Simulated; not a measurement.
# K2Zn2As2, LDA with spin-orbit coupling: a self-consistent calculation at fixed positions

Program: an electronic-structure code (development build), plane waves with its own PAW datasets. The cell is strained, with displaced atoms. It was generated, and needn't be a real material.

## Input

Lengths are in Å, energies in eV and positions fractional. Keys for the starting density, mixing and convergence are left out.

```yaml
crystal:
  lattice:
    - [4.128428, 0.008932, 0.023481]
    - [-2.056478, 3.546608, -0.011051]
    - [0.056809, 0.001926, 10.67154]
  atoms:
    - { symbol: K, position: [0.009413, 0.992819, 0.014841] }
    - { symbol: K, position: [0.002318, 0.988739, 0.488177] }
    - { symbol: Zn, position: [0.268304, 0.660087, 0.757716] }
    - { symbol: Zn, position: [0.689613, 0.361837, 0.220384] }
    - { symbol: As, position: [0.321105, 0.658637, 0.260529] }
    - { symbol: As, position: [0.647352, 0.350149, 0.772957] }
kpoints:
  mp_grid: { grid: [5, 5, 2], shift: [0.5, 0.0, 0.5] }
magnetization:
  noncollinear: true
  spin_orbit: true
scf:
  occupations: { method: fermi_dirac }
hamiltonian:
  pseudopotentials: { kind: paw_fr }
  xc: lda
basis:
  ecutwfc: 420
```

## Result

- Free energy: -19035.1168 eV per cell, -3172.5195 eV per atom (its zero depends on the PAW datasets)
- Energy extrapolated to zero smearing: -19035.1084 eV per cell
- Valence electrons: 72
- k-points at the start of the run: 25
- Spin: spinor wavefunctions, with every site's spin moment under 0.01 μB

Electrons near each atom are the smooth valence density's integral over a sphere (radii in Å: K 1.40, Zn 1.40, As 1.40). The spheres may overlap, only waves up to 11 Å⁻¹ are summed, and the values aren't ionic charges.

| Atom | Electrons |
|---|---|
| K 1 | 7.87 |
| K 2 | 7.83 |
| Zn 3 | 11.48 |
| Zn 4 | 11.44 |
| As 5 | 14.19 |
| As 6 | 14.21 |

Long-wave Fourier components of the smooth valence density, as the integral over the cell of the density times exp(-iG·r), in electrons:

| h k l | d, Å | Re | Im |
|---|---|---|---|
| 0 0 1 | 10.671 | 3.84 | -1.32 |
| 0 0 2 | 5.335 | -31.9 | 2.39 |
| 1 0 0 | 3.576 | -4.46 | -2.18 |
| 1 -1 0 | 3.562 | -9.04 | -4.58 |
| 0 0 3 | 3.557 | -8.73 | -3.33 |
| 0 1 0 | 3.551 | -11.9 | 1.76 |
| 1 0 1 | 3.401 | -2.78 | 2.29 |
| 1 -1 1 | 3.389 | 4.93 | -4.63 |
| 1 0 -1 | 3.381 | 0.14 | 3.24 |
| 0 1 1 | 3.370 | 1.81 | -3.38 |
| 1 -1 -1 | 3.370 | -7.31 | -2.19 |
| 0 1 -1 | 3.369 | -5.46 | -2.43 |
| 1 0 2 | 2.984 | 26.4 | 0.50 |
| 1 -1 2 | 2.975 | 26.3 | 0.50 |

This state isn't known to be the ground state.
